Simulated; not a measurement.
# B4Ir4Ca2, HSE06: a self-consistent calculation at fixed positions

Program: an electronic-structure code (development build), plane waves with its own PAW datasets. The cell is strained, with displaced atoms. It was generated, and needn't be a real material.

## Input

Lengths are in Å, energies in eV and positions fractional. Keys for the starting density, mixing and convergence are left out.

```yaml
crystal:
  lattice:
    - [0.121551, 4.630003, 2.839786]
    - [-0.051213, -4.605766, 2.80161]
    - [5.406607, 0.087981, -2.756506]
  atoms:
    - { symbol: B, position: [0.311778, 0.672082, 0.997397] }
    - { symbol: B, position: [0.686649, 0.333849, 0.009073] }
    - { symbol: B, position: [0.4261, 0.568921, 0.489991] }
    - { symbol: B, position: [0.080111, 0.939608, 0.507526] }
    - { symbol: Ir, position: [0.376412, 0.367921, 0.743367] }
    - { symbol: Ir, position: [0.618134, 0.629185, 0.255479] }
    - { symbol: Ir, position: [0.375886, 0.862336, 0.748935] }
    - { symbol: Ir, position: [0.130436, 0.621913, 0.248604] }
    - { symbol: Ca, position: [0.992664, 0.993052, 0.004036] }
    - { symbol: Ca, position: [0.755472, 0.261845, 0.498696] }
kpoints:
  mp_grid: { grid: [2, 3, 2], shift: [0, 0, 0] }
magnetization:
  spin_polarized: false
scf:
  occupations: { method: fermi_dirac }
hamiltonian:
  pseudopotentials: { kind: paw }
  xc: hse06
basis:
  ecutwfc: 420
```

## Result

The hybrid ran on the mesh above. Its free energy and density were then corrected to a 4×4×4 mesh, by adding the change that a PBE run showed between the two meshes.

- Free energy: -52014.2873 eV per cell, -5201.4287 eV per atom (its zero depends on the PAW datasets)
- Valence electrons: 100
- k-points at the start of the run: 8
- Spin: not polarised

Electrons near each atom are the smooth valence density's integral over a sphere (radii in Å: B 1.15, Ir 1.40, Ca 1.40). The spheres may overlap, only waves up to 11 Å⁻¹ are summed, and the values aren't ionic charges.

| Atom | Electrons |
|---|---|
| B 1 | 3.33 |
| B 2 | 3.11 |
| B 3 | 3.47 |
| B 4 | 3.17 |
| Ir 5 | 16.57 |
| Ir 6 | 16.60 |
| Ir 7 | 16.53 |
| Ir 8 | 16.63 |
| Ca 9 | 8.48 |
| Ca 10 | 8.50 |

Long-wave Fourier components of the smooth valence density, as the integral over the cell of the density times exp(-iG·r), in electrons:

| h k l | d, Å | Re | Im |
|---|---|---|---|
| 0 0 1 | 5.438 | -1.07 | -0.40 |
| 1 -1 0 | 4.615 | 0.05 | 1.76 |
| 1 0 0 | 4.481 | -13.7 | -13.6 |
| 0 1 0 | 4.390 | -14.1 | 13.7 |
| 0 1 -1 | 4.386 | -11.8 | -12.1 |
| 1 0 -1 | 4.350 | -11.5 | 12.9 |
| 1 -1 1 | 3.585 | 8.49 | 0.16 |
| 1 -1 -1 | 3.456 | 6.18 | 0.27 |
| 1 0 1 | 2.956 | 18.5 | -17.5 |
| 0 1 1 | 2.894 | 18.3 | 18.1 |
| 0 1 -2 | 2.890 | 18.5 | -17.7 |
| 1 0 -2 | 2.845 | 19.6 | 18.6 |
| 1 1 -1 | 2.820 | 0.01 | 1.40 |
| 0 0 2 | 2.719 | -20.7 | -0.68 |

This state isn't known to be the ground state.
